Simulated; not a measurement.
# I2TiKF6, LDA with spin-orbit coupling: a self-consistent calculation at fixed positions

Program: an electronic-structure code (development build), plane waves with its own PAW datasets. The cell is a known structure type with other elements put in, then strained and with its atoms displaced. It was generated, and needn't be a real material.

## Input

Lengths are in Å, energies in eV and positions fractional. Keys for the starting density, mixing and convergence are left out.

```yaml
crystal:
  lattice:
    - [0.010893, 4.450348, 4.298758]
    - [4.536162, -0.128732, 4.438383]
    - [4.484603, 4.538413, -0.077173]
  atoms:
    - { symbol: I, position: [0.228366, 0.295387, 0.232918] }
    - { symbol: I, position: [0.764194, 0.752343, 0.731372] }
    - { symbol: Ti, position: [0.998236, 0.021198, 0.010629] }
    - { symbol: K, position: [0.513076, 0.483141, 0.494624] }
    - { symbol: F, position: [0.777616, 0.231745, 0.250948] }
    - { symbol: F, position: [0.205351, 0.778496, 0.233704] }
    - { symbol: F, position: [0.212085, 0.754541, 0.782264] }
    - { symbol: F, position: [0.806244, 0.216971, 0.766707] }
    - { symbol: F, position: [0.237103, 0.239723, 0.76841] }
    - { symbol: F, position: [0.81098, 0.779261, 0.182409] }
kpoints:
  mp_grid: { grid: [4, 4, 4], shift: [0.0, 0.0, 0.5] }
magnetization:
  noncollinear: true
  spin_orbit: true
scf:
  occupations: { method: fermi_dirac }
hamiltonian:
  pseudopotentials: { kind: paw_fr }
  xc: lda
basis:
  ecutwfc: 420
```

## Result

- Free energy: -23430.5391 eV per cell, -2343.0539 eV per atom (its zero depends on the PAW datasets)
- Energy extrapolated to zero smearing: -23430.3767 eV per cell
- Valence electrons: 97
- k-points at the start of the run: 32
- Spin: spinor wavefunctions, with every site's spin moment under 0.01 μB

Electrons near each atom are the smooth valence density's integral over a sphere (radii in Å: I 1.40, Ti 1.40, K 1.40, F 0.96). The spheres may overlap, only waves up to 11 Å⁻¹ are summed, and the values aren't ionic charges.

| Atom | Electrons |
|---|---|
| I 1 | 14.81 |
| I 2 | 14.81 |
| Ti 3 | 11.18 |
| K 4 | 7.99 |
| F 5 | 6.64 |
| F 6 | 6.62 |
| F 7 | 6.58 |
| F 8 | 6.62 |
| F 9 | 6.63 |
| F 10 | 6.64 |

Long-wave Fourier components of the smooth valence density, as its integral over the cell times exp(-iG·r), in electrons:

| h k l | d, Å | Re | Im |
|---|---|---|---|
| 0 1 0 | 5.306 | 3.69 | -1.48 |
| 0 0 1 | 5.226 | 8.28 | -0.44 |
| 1 1 1 | 5.108 | 6.54 | -2.27 |
| 1 0 0 | 5.089 | 15.1 | 0.23 |
| 1 0 1 | 4.555 | 3.53 | -4.75 |
| 0 1 1 | 4.505 | 2.17 | 2.24 |
| 1 1 0 | 4.403 | 3.17 | 5.47 |
| 0 1 -1 | 3.245 | 23.4 | -1.87 |
| 1 -1 0 | 3.216 | 23.3 | 3.20 |
| 1 1 2 | 3.189 | 22.6 | 3.52 |
| 1 2 1 | 3.170 | 21.7 | -3.82 |
| 1 0 -1 | 3.127 | 24.0 | -0.76 |
| 2 1 1 | 3.092 | 23.9 | 1.57 |
| 1 -1 1 | 2.783 | 3.81 | 2.66 |

This state isn't known to be the ground state.
